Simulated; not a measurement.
# Ca4Pb2, r2SCAN with spin-orbit coupling: a self-consistent calculation at fixed positions

Program: an electronic-structure code (development build), plane waves with its own PAW datasets. The cell is a known structure type with other elements put in, at an estimated volume. It was generated, and needn't be a real material.

## Input

Lengths are in Å, energies in eV and positions fractional. Keys for the starting density, mixing and convergence are left out.

```yaml
crystal:
  lattice:
    - [5.430509, 0.0, 0.0]
    - [-2.715255, 4.702963, 0.0]
    - [0.0, 0.0, 6.652461]
  atoms:
    - { symbol: Ca, position: [0.3333, 0.6667, 0.75] }
    - { symbol: Ca, position: [0.6666, 0.3333, 0.25] }
    - { symbol: Pb, position: [0.3333, 0.6667, 0.25] }
    - { symbol: Pb, position: [0.6666, 0.3333, 0.75] }
    - { symbol: Ca, position: [0.0, 0.0, 0.0] }
    - { symbol: Ca, position: [0.0, 0.0, 0.5] }
kpoints:
  mp_grid: { grid: [4, 4, 3], shift: [0.0, 0.0, 0.5] }
magnetization:
  noncollinear: true
  spin_orbit: true
scf:
  occupations: { method: gaussian, width: 0.0127 }
hamiltonian:
  pseudopotentials: { kind: paw_fr }
  xc: r2scan
basis:
  ecutwfc: 500
```

## Result

- Free energy: -31063.3094 eV per cell, -5177.2182 eV per atom (its zero depends on the PAW datasets)
- Energy extrapolated to zero smearing: -31063.3094 eV per cell
- Valence electrons: 68
- k-points at the start of the run: 14
- Spin: spinor wavefunctions, with every site's spin moment under 0.01 μB

Electrons near each atom are the smooth valence density's integral over a sphere (radii in Å: Ca 1.40, Pb 1.40). The spheres may overlap, only waves up to 11 Å⁻¹ are summed, and the values aren't ionic charges.

| Atom | Electrons |
|---|---|
| Ca 1 | 8.47 |
| Ca 2 | 8.47 |
| Pb 3 | 12.26 |
| Pb 4 | 12.26 |
| Ca 5 | 8.42 |
| Ca 6 | 8.42 |

Long-wave Fourier components of the smooth valence density, as the integral over the cell of the density times exp(-iG·r), in electrons:

| h k l | d, Å | Re | Im |
|---|---|---|---|
| 0 1 0 | 4.703 | -3.33 | 0.00 |
| 1 0 0 | 4.703 | -3.34 | -0.01 |
| 1 -1 0 | 4.703 | -3.34 | -0.01 |
| 0 1 1 | 3.840 | 4.86 | 0.00 |
| 0 1 -1 | 3.840 | -4.86 | 0.00 |
| 1 0 1 | 3.840 | -4.86 | 0.00 |
| 1 0 -1 | 3.840 | 4.86 | 0.00 |
| 1 -1 1 | 3.840 | 4.86 | 0.00 |
| 1 -1 -1 | 3.840 | -4.86 | 0.00 |
| 0 0 2 | 3.326 | -16.8 | 0.00 |
| 0 1 2 | 2.716 | 21.9 | 0.00 |
| 0 1 -2 | 2.716 | 21.9 | 0.00 |
| 1 0 2 | 2.716 | 21.9 | 0.00 |
| 1 0 -2 | 2.716 | 21.9 | 0.00 |

This state isn't known to be the ground state.
